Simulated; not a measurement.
# Hf4Cd2As4, a composed functional: a self-consistent calculation at fixed positions

Program: an electronic-structure code (development build), plane waves with its own PAW datasets. The cell is a known structure type with other elements put in, at an estimated volume, with no exact symmetry. It was generated, and needn't be a real material.

## Input

Lengths are in Å, energies in eV and positions fractional. Keys for the starting density, mixing and convergence are left out.

```yaml
crystal:
  lattice:
    - [4.22303132, -0.0003303, -0.00046725]
    - [2.11214202, -7.99848757, -0.00105434]
    - [0.00081971, -0.00075929, -7.40622515]
  atoms:
    - { symbol: Hf, position: [0.293617, 0.402899, 0.393578] }
    - { symbol: Hf, position: [0.718596, 0.593296, 0.896891] }
    - { symbol: Hf, position: [0.444778, 0.075375, 0.726846] }
    - { symbol: Hf, position: [0.527481, 0.932971, 0.233219] }
    - { symbol: Cd, position: [0.099128, 0.808246, 0.581624] }
    - { symbol: Cd, position: [0.914589, 0.19105, 0.079802] }
    - { symbol: As, position: [0.057575, 0.881077, 0.939053] }
    - { symbol: As, position: [0.94886, 0.119025, 0.432232] }
    - { symbol: As, position: [0.335006, 0.336597, 0.002517] }
    - { symbol: As, position: [0.660751, 0.650262, 0.508412] }
kpoints:
  mp_grid: { grid: [5, 3, 3], shift: [0.0, 0.0, 0.0] }
magnetization:
  spin_polarized: false
scf:
  occupations: { method: fermi_dirac }
  lower_state_search: "off"
hamiltonian:
  pseudopotentials: { kind: paw }
  xc:
    exchange: { pbe: { weight: 1.0, kappa: 0.945, mu: 0.1153 } }
    correlation: { pbe: { weight: 1.0, beta: 0.0621 } }
basis:
  ecutwfc: 420
```

## Result

- Free energy: -97858.4118 eV per cell, -9785.8412 eV per atom (its zero depends on the PAW datasets)
- Energy extrapolated to zero smearing: -97858.2519 eV per cell
- Valence electrons: 204
- k-points at the start of the run: 23
- Spin: not polarised

Electrons near each atom are the smooth valence density's integral over a sphere (radii in Å: Hf 1.40, Cd 1.40, As 1.40). The spheres may overlap, only waves up to 11 Å⁻¹ are summed, and the values aren't ionic charges.

| Atom | Electrons |
|---|---|
| Hf 1 | 23.60 |
| Hf 2 | 23.59 |
| Hf 3 | 23.68 |
| Hf 4 | 23.69 |
| Cd 5 | 18.95 |
| Cd 6 | 19.01 |
| As 7 | 14.02 |
| As 8 | 14.06 |
| As 9 | 14.19 |
| As 10 | 14.14 |

Long-wave Fourier components of the smooth valence density, as its integral over the cell times exp(-iG·r), in electrons:

| h k l | d, Å | Re | Im |
|---|---|---|---|
| 0 1 0 | 7.998 | 22.2 | -2.25 |
| 0 0 1 | 7.406 | -0.31 | -0.36 |
| 0 1 1 | 5.435 | -19.7 | -12.4 |
| 0 1 -1 | 5.434 | 19.6 | -10.2 |
| 1 1 0 | 4.083 | -17.0 | -4.12 |
| 1 0 0 | 4.083 | -12.3 | -4.86 |
| 0 2 0 | 3.999 | 9.21 | -1.83 |
| 0 0 2 | 3.703 | 26.2 | 16.9 |
| 1 1 1 | 3.576 | 2.21 | -16.8 |
| 1 0 1 | 3.576 | -0.10 | 20.0 |
| 1 1 -1 | 3.575 | -4.92 | -15.2 |
| 1 0 -1 | 3.575 | 5.45 | 18.0 |
| 0 2 1 | 3.519 | 32.1 | -2.53 |
| 0 2 -1 | 3.519 | -34.4 | 0.45 |

This state isn't known to be the ground state.
